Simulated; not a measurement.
# Ag2S4Co2, r2SCAN: a self-consistent calculation at fixed positions

Program: an electronic-structure code (development build), plane waves with its own PAW datasets. The cell is a known structure type with other elements put in, at an estimated volume. It was generated, and needn't be a real material.

## Input

Lengths are in Å, energies in eV and positions fractional. Keys for the starting density, mixing and convergence are left out.

```yaml
crystal:
  lattice:
    - [0.0, 5.5953523, 0.0]
    - [5.5953523, 0.0, 0.0]
    - [2.79767615, 2.79767615, -5.09117726]
  atoms:
    - { symbol: Ag, position: [0.0, 0.0, 0.0] }
    - { symbol: Ag, position: [0.75, 0.25, 0.5] }
    - { symbol: S, position: [0.375, 0.415, 0.75] }
    - { symbol: S, position: [0.585, 0.125, 0.25] }
    - { symbol: S, position: [0.875, 0.835, 0.75] }
    - { symbol: S, position: [0.165, 0.625, 0.25] }
    - { symbol: Co, position: [0.5, 0.5, 0.0] }
    - { symbol: Co, position: [0.25, 0.75, 0.5] }
kpoints:
  mp_grid: { grid: [4, 4, 4], shift: [0.0, 0.0, 0.0] }
magnetization:
  spin_polarized: true
scf:
  occupations: { method: fermi_dirac }
hamiltonian:
  pseudopotentials: { kind: paw }
  xc: r2scan
total_charge: 1
basis:
  ecutwfc: 500
```

## Result

- Free energy: -29104.3865 eV per cell, -3638.0483 eV per atom (its zero depends on the PAW datasets)
- Energy extrapolated to zero smearing: -29104.2749 eV per cell
- Valence electrons: 95
- k-points at the start of the run: 36 (the crystal's symmetry wasn't imposed)
- Spin: collinear
- Total spin moment of the cell: about 0.0 μB

Electrons near each atom are the smooth valence density's integral over a sphere (radii in Å: Ag 1.40, S 1.32, Co 1.39). The spheres may overlap, only waves up to 11 Å⁻¹ are summed, and the values aren't ionic charges. The spin moments are the program's own, from other spheres that don't overlap.

| Atom | Electrons | Spin moment, μB |
|---|---|---|
| Ag 1 | 18.03 | 0.00 |
| Ag 2 | 18.03 | 0.00 |
| S 3 | 5.38 | 0.00 |
| S 4 | 5.38 | 0.00 |
| S 5 | 5.38 | 0.00 |
| S 6 | 5.38 | 0.00 |
| Co 7 | 16.65 | -2.25 |
| Co 8 | 16.65 | 2.25 |

Long-wave Fourier components of the smooth valence density, as its integral over the cell times exp(-iG·r), in electrons:

| h k l | d, Å | Re | Im |
|---|---|---|---|
| 0 1 0 | 4.904 | -0.36 | 0.36 |
| 0 1 1 | 4.904 | -0.36 | -0.36 |
| 1 0 0 | 4.904 | -0.36 | -0.36 |
| 1 0 1 | 4.904 | -0.36 | 0.36 |
| 1 1 0 | 3.124 | 51.3 | 10.7 |
| 1 1 2 | 3.124 | 51.3 | -10.7 |
| 1 -1 1 | 3.124 | 51.3 | 10.7 |
| 1 -1 -1 | 3.124 | 51.3 | -10.7 |
| 0 1 2 | 2.902 | 0.95 | -0.95 |
| 0 1 -1 | 2.902 | 0.95 | 0.95 |
| 1 0 2 | 2.902 | 0.95 | 0.95 |
| 1 0 -1 | 2.902 | 0.95 | -0.95 |
| 0 2 1 | 2.798 | 39.5 | 0.00 |
| 2 0 1 | 2.798 | 39.5 | 0.00 |

This state isn't known to be the ground state.
